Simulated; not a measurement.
# O6B2Tl6, PBE: a self-consistent calculation at fixed positions

Program: an electronic-structure code (development build), plane waves with its own PAW datasets. The cell is disordered. It was generated, and needn't be a real material.

## Input

Lengths are in Å, energies in eV and positions fractional. Keys for the starting density, mixing and convergence are left out.

```yaml
crystal:
  lattice:
    - [6.509427, -0.530289, 0.720078]
    - [-0.763774, 6.408617, -0.985588]
    - [0.018405, 1.129309, 7.271081]
  atoms:
    - { symbol: O, position: [0.235259, 0.947223, 0.095746] }
    - { symbol: O, position: [0.561227, 0.81612, 0.179481] }
    - { symbol: O, position: [0.187386, 0.848633, 0.384296] }
    - { symbol: O, position: [0.680305, 0.684562, 0.917614] }
    - { symbol: O, position: [0.012376, 0.266181, 0.805965] }
    - { symbol: O, position: [0.327143, 0.589971, 0.631473] }
    - { symbol: B, position: [0.77356, 0.426153, 0.676306] }
    - { symbol: B, position: [0.686746, 0.974974, 0.63056] }
    - { symbol: Tl, position: [0.594726, 0.240824, 0.020574] }
    - { symbol: Tl, position: [0.078898, 0.864398, 0.757949] }
    - { symbol: Tl, position: [0.822728, 0.586885, 0.310455] }
    - { symbol: Tl, position: [0.414916, 0.224163, 0.486816] }
    - { symbol: Tl, position: [0.928565, 0.108575, 0.284591] }
    - { symbol: Tl, position: [0.241611, 0.536164, 0.034895] }
kpoints:
  mp_grid: { grid: [3, 3, 3], shift: [0.0, 0.5, 0.0] }
magnetization:
  spin_polarized: false
scf:
  occupations: { method: fermi_dirac }
  lower_state_search: "off"
hamiltonian:
  pseudopotentials: { kind: paw }
  xc: pbe
basis:
  ecutwfc: 420
```

## Result

- Free energy: -72355.0149 eV per cell, -5168.2153 eV per atom (its zero depends on the PAW datasets)
- Energy extrapolated to zero smearing: -72354.8174 eV per cell
- Valence electrons: 120
- k-points at the start of the run: 14
- Spin: not polarised

Electrons near each atom are the smooth valence density's integral over a sphere (radii in Å: O 0.95, B 1.15, Tl 1.40). The spheres may overlap, only waves up to 11 Å⁻¹ are summed, and the values aren't ionic charges.

| Atom | Electrons |
|---|---|
| O 1 | 5.29 |
| O 2 | 5.24 |
| O 3 | 5.26 |
| O 4 | 5.25 |
| O 5 | 5.29 |
| O 6 | 5.24 |
| B 7 | 1.92 |
| B 8 | 1.88 |
| Tl 9 | 11.12 |
| Tl 10 | 11.06 |
| Tl 11 | 11.14 |
| Tl 12 | 11.12 |
| Tl 13 | 11.14 |
| Tl 14 | 11.09 |

Long-wave Fourier components of the smooth valence density, as the integral over the cell of the density times exp(-iG·r), in electrons:

| h k l | d, Å | Re | Im |
|---|---|---|---|
| 0 0 1 | 7.321 | 8.10 | -10.9 |
| 1 0 0 | 6.389 | 3.89 | -5.58 |
| 0 1 0 | 6.379 | 1.53 | 1.38 |
| 1 -1 0 | 5.088 | 0.94 | -11.3 |
| 1 0 1 | 5.074 | 5.66 | 4.02 |
| 0 1 1 | 4.864 | -6.08 | -0.61 |
| 0 1 -1 | 4.756 | -4.37 | 6.25 |
| 1 0 -1 | 4.590 | -12.1 | -0.42 |
| 1 -1 1 | 4.306 | -6.88 | 12.4 |
| 1 1 0 | 4.099 | 13.3 | 3.44 |
| 1 -1 -1 | 4.061 | -4.27 | 7.73 |
| 1 1 1 | 3.704 | -4.21 | 5.17 |
| 0 0 2 | 3.660 | -1.42 | 1.90 |
| 1 1 -1 | 3.462 | 9.32 | -5.62 |

This state isn't known to be the ground state.
